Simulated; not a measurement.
# SeCs2Cl6, PBE with spin-orbit coupling: a self-consistent calculation at fixed positions

Program: an electronic-structure code (development build), plane waves with its own PAW datasets. The cell is strained, with displaced atoms. It was generated, and needn't be a real material. It carries a charge of +1 e.

## Input

Lengths are in Å, energies in eV and positions fractional. Keys for the starting density, mixing and convergence are left out.

```yaml
crystal:
  lattice:
    - [-0.073804, 5.164358, 5.430223]
    - [4.866945, 0.060377, 5.296041]
    - [4.872375, 5.035606, 0.054947]
  atoms:
    - { symbol: Se, position: [0.000531, 0.015916, 0.996806] }
    - { symbol: Cs, position: [0.228301, 0.256089, 0.265328] }
    - { symbol: Cs, position: [0.74834, 0.74806, 0.771525] }
    - { symbol: Cl, position: [0.759388, 0.242705, 0.243123] }
    - { symbol: Cl, position: [0.231474, 0.774885, 0.210945] }
    - { symbol: Cl, position: [0.213204, 0.782119, 0.763681] }
    - { symbol: Cl, position: [0.777051, 0.227694, 0.75402] }
    - { symbol: Cl, position: [0.251682, 0.234244, 0.755628] }
    - { symbol: Cl, position: [0.765911, 0.749563, 0.243375] }
kpoints:
  mp_grid: { grid: [3, 3, 3], shift: [0.5, 0.0, 0.5] }
magnetization:
  noncollinear: true
  spin_orbit: true
scf:
  occupations: { method: fermi_dirac }
hamiltonian:
  pseudopotentials: { kind: paw_fr }
  xc: pbe
total_charge: 1
basis:
  ecutwfc: 420
```

## Result

- Free energy: -23309.0025 eV per cell, -2589.8892 eV per atom (its zero depends on the PAW datasets)
- Energy extrapolated to zero smearing: -23308.9019 eV per cell
- Valence electrons: 75
- k-points at the start of the run: 14
- Spin: spinor wavefunctions, with every site's spin moment under 0.01 μB

Electrons near each atom are the smooth valence density's integral over a sphere (radii in Å: Se 1.40, Cs 1.40, Cl 1.28). The spheres may overlap, only waves up to 11 Å⁻¹ are summed, and the values aren't ionic charges.

| Atom | Electrons |
|---|---|
| Se 1 | 14.91 |
| Cs 2 | 6.68 |
| Cs 3 | 6.67 |
| Cl 4 | 6.13 |
| Cl 5 | 6.16 |
| Cl 6 | 6.14 |
| Cl 7 | 6.12 |
| Cl 8 | 6.08 |
| Cl 9 | 6.05 |

Long-wave Fourier components of the smooth valence density, as the integral over the cell of the density times exp(-iG·r), in electrons:

| h k l | d, Å | Re | Im |
|---|---|---|---|
| 1 0 0 | 6.010 | 18.8 | 0.13 |
| 1 1 1 | 5.892 | 15.8 | -0.93 |
| 0 0 1 | 5.816 | 16.9 | 0.41 |
| 0 1 0 | 5.812 | 17.2 | -1.45 |
| 1 1 0 | 5.332 | 12.4 | -2.40 |
| 1 0 1 | 5.067 | 13.0 | -0.03 |
| 0 1 1 | 4.906 | 12.7 | 3.14 |
| 2 1 1 | 3.741 | 11.7 | -0.16 |
| 1 0 -1 | 3.638 | 11.3 | -0.29 |
| 0 1 -1 | 3.608 | 11.5 | -0.48 |
| 1 2 1 | 3.583 | 11.1 | -1.78 |
| 1 -1 0 | 3.548 | 11.7 | -0.28 |
| 1 1 2 | 3.501 | 11.3 | -3.25 |
| 2 1 0 | 3.226 | 11.6 | -1.10 |

This state isn't known to be the ground state.
